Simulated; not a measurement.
# Tl4Ca2O8, BLYP: a self-consistent calculation at fixed positions

Program: an electronic-structure code (development build), plane waves with its own PAW datasets. The cell is a slab in vacuum. It was generated, and needn't be a real material.

## Input

Lengths are in Å, energies in eV and positions fractional. Keys for the starting density, mixing and convergence are left out.

```yaml
crystal:
  lattice:
    - [10.857946, 0.0, 0.0]
    - [0.562271, 5.607548, 0.0]
    - [0.0, 0.0, 19.77868167]
  atoms:
    - { symbol: Tl, position: [0.130986, 0.393636, 0.54589587] }
    - { symbol: Tl, position: [0.6082, 0.811524, 0.50943177] }
    - { symbol: Tl, position: [0.94327, 0.758874, 0.45593546] }
    - { symbol: Tl, position: [0.452743, 0.344968, 0.48611246] }
    - { symbol: Ca, position: [0.269347, 0.83444, 0.4894947] }
    - { symbol: Ca, position: [0.800264, 0.331125, 0.51644508] }
    - { symbol: O, position: [0.639487, 0.436709, 0.454153] }
    - { symbol: O, position: [0.134688, 0.584236, 0.42975564] }
    - { symbol: O, position: [0.444803, 0.718138, 0.55602905] }
    - { symbol: O, position: [0.951354, 0.552678, 0.55808365] }
    - { symbol: O, position: [0.030985, 0.059607, 0.49626894] }
    - { symbol: O, position: [0.573191, 0.162909, 0.57024436] }
    - { symbol: O, position: [0.287403, 0.185651, 0.52712405] }
    - { symbol: O, position: [0.759183, 0.977636, 0.46149258] }
kpoints:
  mp_grid: { grid: [2, 3, 1], shift: [0.5, 0.0, 0.0] }
magnetization:
  spin_polarized: false
scf:
  occupations: { method: cold, width: 0.0113 }
  lower_state_search: "off"
hamiltonian:
  pseudopotentials: { kind: paw }
  xc: blyp
efield:
  axis: 3
  dipole_correction: true
  amplitude: -0.018
basis:
  ecutwfc: 420
```

## Result

- Free energy: -54078.7878 eV per cell, -3862.7706 eV per atom (its zero depends on the PAW datasets)
- Energy extrapolated to zero smearing: -54078.7878 eV per cell
- Valence electrons: 120
- k-points at the start of the run: 3
- Spin: not polarised

Electrons near each atom are the smooth valence density's integral over a sphere (radii in Å: Tl 1.40, Ca 1.40, O 0.95). The spheres may overlap, only waves up to 11 Å⁻¹ are summed, and the values aren't ionic charges.

| Atom | Electrons |
|---|---|
| Tl 1 | 11.37 |
| Tl 2 | 11.31 |
| Tl 3 | 11.26 |
| Tl 4 | 11.23 |
| Ca 5 | 8.54 |
| Ca 6 | 8.53 |
| O 7 | 5.51 |
| O 8 | 5.45 |
| O 9 | 5.49 |
| O 10 | 5.55 |
| O 11 | 5.51 |
| O 12 | 5.42 |
| O 13 | 5.62 |
| O 14 | 5.51 |

Long-wave Fourier components of the smooth valence density, as its integral over the cell times exp(-iG·r), in electrons:

| h k l | d, Å | Re | Im |
|---|---|---|---|
| 0 0 1 | 19.779 | -115 | 2.12 |
| 1 0 0 | 10.804 | 0.04 | 0.64 |
| 0 0 2 | 9.889 | 100 | -3.77 |
| 1 0 1 | 9.482 | 2.47 | -4.07 |
| 1 0 -1 | 9.482 | -1.73 | 2.67 |
| 1 0 2 | 7.295 | -5.63 | 6.69 |
| 1 0 -2 | 7.295 | 2.68 | -5.00 |
| 0 0 3 | 6.593 | -79.4 | 4.58 |
| 1 0 3 | 5.628 | 9.06 | -7.77 |
| 1 0 -3 | 5.628 | -3.03 | 5.84 |
| 0 1 0 | 5.607 | -9.89 | 1.54 |
| 2 0 0 | 5.402 | 9.21 | -9.26 |
| 0 1 1 | 5.395 | 14.2 | -2.03 |
| 0 1 -1 | 5.395 | 3.29 | -0.53 |

This state isn't known to be the ground state.
